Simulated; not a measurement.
# Li2Zn2P2, PBEsol: a self-consistent calculation at fixed positions

Program: an electronic-structure code (development build), plane waves with its own PAW datasets. The cell is a known structure type with other elements put in, at an estimated volume, with no exact symmetry. It was generated, and needn't be a real material.

## Input

Lengths are in Å, energies in eV and positions fractional. Keys for the starting density, mixing and convergence are left out.

```yaml
crystal:
  lattice:
    - [-2.81178681, 5.5266536, 2.83992455]
    - [2.84094973, 0.03210677, 2.80487495]
    - [2.91485386, 2.83576001, -0.04179837]
  atoms:
    - { symbol: Li, position: [0.389825, 0.131991, 0.710425] }
    - { symbol: Li, position: [0.884632, 0.631392, 0.760809] }
    - { symbol: Zn, position: [0.169612, 0.347787, 0.211973] }
    - { symbol: Zn, position: [0.616094, 0.851058, 0.23136] }
    - { symbol: P, position: [0.02188, 0.013187, 0.943528] }
    - { symbol: P, position: [0.512386, 0.525735, 0.020631] }
kpoints:
  mp_grid: { grid: [3, 5, 5], shift: [0.5, 0.5, 0.5] }
magnetization:
  spin_polarized: false
scf:
  occupations: { method: gaussian, width: 0.1265 }
  lower_state_search: "off"
hamiltonian:
  pseudopotentials: { kind: paw }
  xc: pbesol
basis:
  ecutwfc: 420
```

## Result

- Free energy: -8450.3334 eV per cell, -1408.3889 eV per atom (its zero depends on the PAW datasets)
- Energy extrapolated to zero smearing: -8450.3334 eV per cell
- Valence electrons: 40
- k-points at the start of the run: 38
- Spin: not polarised

Electrons near each atom are the smooth valence density's integral over a sphere (radii in Å: Li 1.40, Zn 1.40, P 1.39). The spheres may overlap, only waves up to 11 Å⁻¹ are summed, and the values aren't ionic charges.

| Atom | Electrons |
|---|---|
| Li 1 | 3.24 |
| Li 2 | 3.04 |
| Zn 3 | 11.48 |
| Zn 4 | 11.51 |
| P 5 | 4.61 |
| P 6 | 4.94 |

Long-wave Fourier components of the smooth valence density, as the integral over the cell of the density times exp(-iG·r), in electrons:

| h k l | d, Å | Re | Im |
|---|---|---|---|
| 1 0 0 | 6.496 | -2.87 | -2.48 |
| 0 1 1 | 3.455 | -1.03 | 0.67 |
| 1 0 1 | 3.421 | -1.05 | 2.70 |
| 0 1 0 | 3.396 | 0.14 | 0.06 |
| 0 0 1 | 3.336 | 7.15 | -13.1 |
| 1 1 1 | 3.271 | 0.15 | 12.7 |
| 2 0 0 | 3.248 | 1.08 | -13.2 |
| 1 -1 0 | 3.223 | 8.68 | 12.7 |
| 1 -1 -1 | 2.869 | -14.8 | 7.12 |
| 1 1 0 | 2.834 | -16.5 | -1.11 |
| 2 0 1 | 2.790 | -16.1 | 0.62 |
| 1 0 -1 | 2.656 | 2.02 | -3.50 |
| 2 1 1 | 2.578 | 2.89 | -2.23 |
| 2 -1 0 | 2.554 | 2.03 | -4.98 |

This state isn't known to be the ground state.
